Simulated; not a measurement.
# Rb2I6PtV, a composed functional: a self-consistent calculation at fixed positions

Program: an electronic-structure code (development build), plane waves with its own PAW datasets. The cell is a crystal's, with a point defect. It was generated, and needn't be a real material.

## Input

Lengths are in Å, energies in eV and positions fractional. Keys for the starting density, mixing and convergence are left out.

```yaml
crystal:
  lattice:
    - [-0.008303, 5.69366, 5.790686]
    - [5.816886, -0.028311, 5.810695]
    - [5.789543, 5.686325, -0.000968]
  atoms:
    - { symbol: Rb, position: [0.246599, 0.244522, 0.255674] }
    - { symbol: Rb, position: [0.750143, 0.748704, 0.751601] }
    - { symbol: I, position: [0.24154, 0.240916, 0.760422] }
    - { symbol: I, position: [0.760384, 0.75919, 0.244648] }
    - { symbol: I, position: [0.758289, 0.2401, 0.238991] }
    - { symbol: I, position: [0.237183, 0.761345, 0.7601] }
    - { symbol: I, position: [0.238461, 0.760169, 0.236641] }
    - { symbol: I, position: [0.761172, 0.237202, 0.761152] }
    - { symbol: Pt, position: [0.992236, 0.998319, 0.007273] }
    - { symbol: V, position: [0.589391, 0.518172, 0.500942] }
kpoints:
  mp_grid: { grid: [3, 3, 3], shift: [0.0, 0.0, 0.5] }
magnetization:
  spin_polarized: false
scf:
  occupations: { method: fermi_dirac }
  lower_state_search: "off"
hamiltonian:
  pseudopotentials: { kind: paw }
  xc: { exchange: r2scan, correlation: pbesol }
basis:
  ecutwfc: 500
```

## Result

- Free energy: -67272.9566 eV per cell, -6727.2957 eV per atom (its zero depends on the PAW datasets)
- Energy extrapolated to zero smearing: -67272.8560 eV per cell
- Valence electrons: 151
- k-points at the start of the run: 14
- Spin: not polarised

Electrons near each atom are the smooth valence density's integral over a sphere (radii in Å: Rb 1.40, I 1.40, Pt 1.40, V 1.40). The spheres may overlap, only waves up to 11 Å⁻¹ are summed, and the values aren't ionic charges.

| Atom | Electrons |
|---|---|
| Rb 1 | 7.44 |
| Rb 2 | 7.45 |
| I 3 | 15.10 |
| I 4 | 15.22 |
| I 5 | 15.11 |
| I 6 | 15.11 |
| I 7 | 15.12 |
| I 8 | 15.19 |
| Pt 9 | 16.95 |
| V 10 | 11.85 |

Long-wave Fourier components of the smooth valence density, as its integral over the cell times exp(-iG·r), in electrons:

| h k l | d, Å | Re | Im |
|---|---|---|---|
| 0 1 0 | 6.692 | 10.7 | 1.43 |
| 1 0 0 | 6.661 | 12.4 | 6.70 |
| 0 0 1 | 6.650 | 10.1 | -0.63 |
| 1 1 1 | 6.648 | 13.3 | 7.20 |
| 0 1 1 | 5.807 | 42.0 | -1.85 |
| 1 1 0 | 5.801 | 39.7 | -5.79 |
| 1 0 1 | 5.704 | 40.3 | -6.16 |
| 1 2 1 | 4.111 | 6.73 | -5.46 |
| 1 0 -1 | 4.098 | 8.11 | -4.28 |
| 1 -1 0 | 4.082 | 8.81 | -4.36 |
| 0 1 -1 | 4.075 | 9.66 | -0.42 |
| 2 1 1 | 4.060 | 2.99 | -7.37 |
| 1 1 2 | 4.057 | 7.50 | -8.81 |
| 0 2 1 | 3.506 | 1.86 | 1.87 |

This state isn't known to be the ground state.
